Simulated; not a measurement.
# S2Pt2Rb, a composed functional: a self-consistent calculation at fixed positions

Program: an electronic-structure code (development build), plane waves with its own PAW datasets. The cell is a crystal's, with a point defect. It was generated, and needn't be a real material.

## Input

Lengths are in Å, energies in eV and positions fractional. Keys for the starting density, mixing and convergence are left out.

```yaml
crystal:
  lattice:
    - [0.077808, 0.032989, 3.334875]
    - [4.754631, -3.570094, 1.739711]
    - [4.550315, 3.399747, -1.528732]
  atoms:
    - { symbol: S, position: [0.692189, 0.793455, 0.208562] }
    - { symbol: S, position: [0.278523, 0.208619, 0.804793] }
    - { symbol: Pt, position: [0.013398, 0.991269, 0.007648] }
    - { symbol: Rb, position: [0.472521, 0.685523, 0.670505] }
    - { symbol: Pt, position: [0.487293, 0.326894, 0.319632] }
kpoints:
  mp_grid: { grid: [6, 3, 4], shift: [0.5, 0.0, 0.0] }
magnetization:
  spin_polarized: false
scf:
  occupations: { method: fermi_dirac }
  lower_state_search: "off"
hamiltonian:
  pseudopotentials: { kind: paw }
  xc: { exchange: b88, correlation: pbe }
basis:
  ecutwfc: 420
```

## Result

- Free energy: -30216.8187 eV per cell, -6043.3637 eV per atom (its zero depends on the PAW datasets)
- Energy extrapolated to zero smearing: -30216.7653 eV per cell
- Valence electrons: 57
- k-points at the start of the run: 36
- Spin: not polarised

Electrons near each atom are the smooth valence density's integral over a sphere (radii in Å: S 1.32, Pt 1.40, Rb 1.40). The spheres may overlap, only waves up to 11 Å⁻¹ are summed, and the values aren't ionic charges.

| Atom | Electrons |
|---|---|
| S 1 | 5.75 |
| S 2 | 5.62 |
| Pt 3 | 17.65 |
| Rb 4 | 7.54 |
| Pt 5 | 16.55 |

Long-wave Fourier components of the smooth valence density, as its integral over the cell times exp(-iG·r), in electrons:

| h k l | d, Å | Re | Im |
|---|---|---|---|
| 0 1 0 | 5.693 | 7.94 | -6.53 |
| 0 0 1 | 5.493 | 8.23 | -8.77 |
| 0 1 1 | 4.646 | 10.2 | 6.29 |
| 0 1 -1 | 3.499 | 23.9 | 0.04 |
| 1 1 0 | 3.184 | 12.6 | 5.96 |
| 1 0 -1 | 3.091 | 12.6 | -6.80 |
| 1 0 0 | 3.033 | -5.58 | -2.65 |
| 1 1 -1 | 2.984 | -5.61 | -0.70 |
| 0 2 1 | 2.872 | 25.4 | 1.37 |
| 0 2 0 | 2.846 | -2.34 | 6.97 |
| 0 1 2 | 2.795 | 25.1 | 1.02 |
| 0 0 2 | 2.747 | -2.06 | 4.02 |
| 1 2 0 | 2.579 | 16.0 | -4.33 |
| 1 1 1 | 2.571 | 15.8 | -4.78 |

This state isn't known to be the ground state.
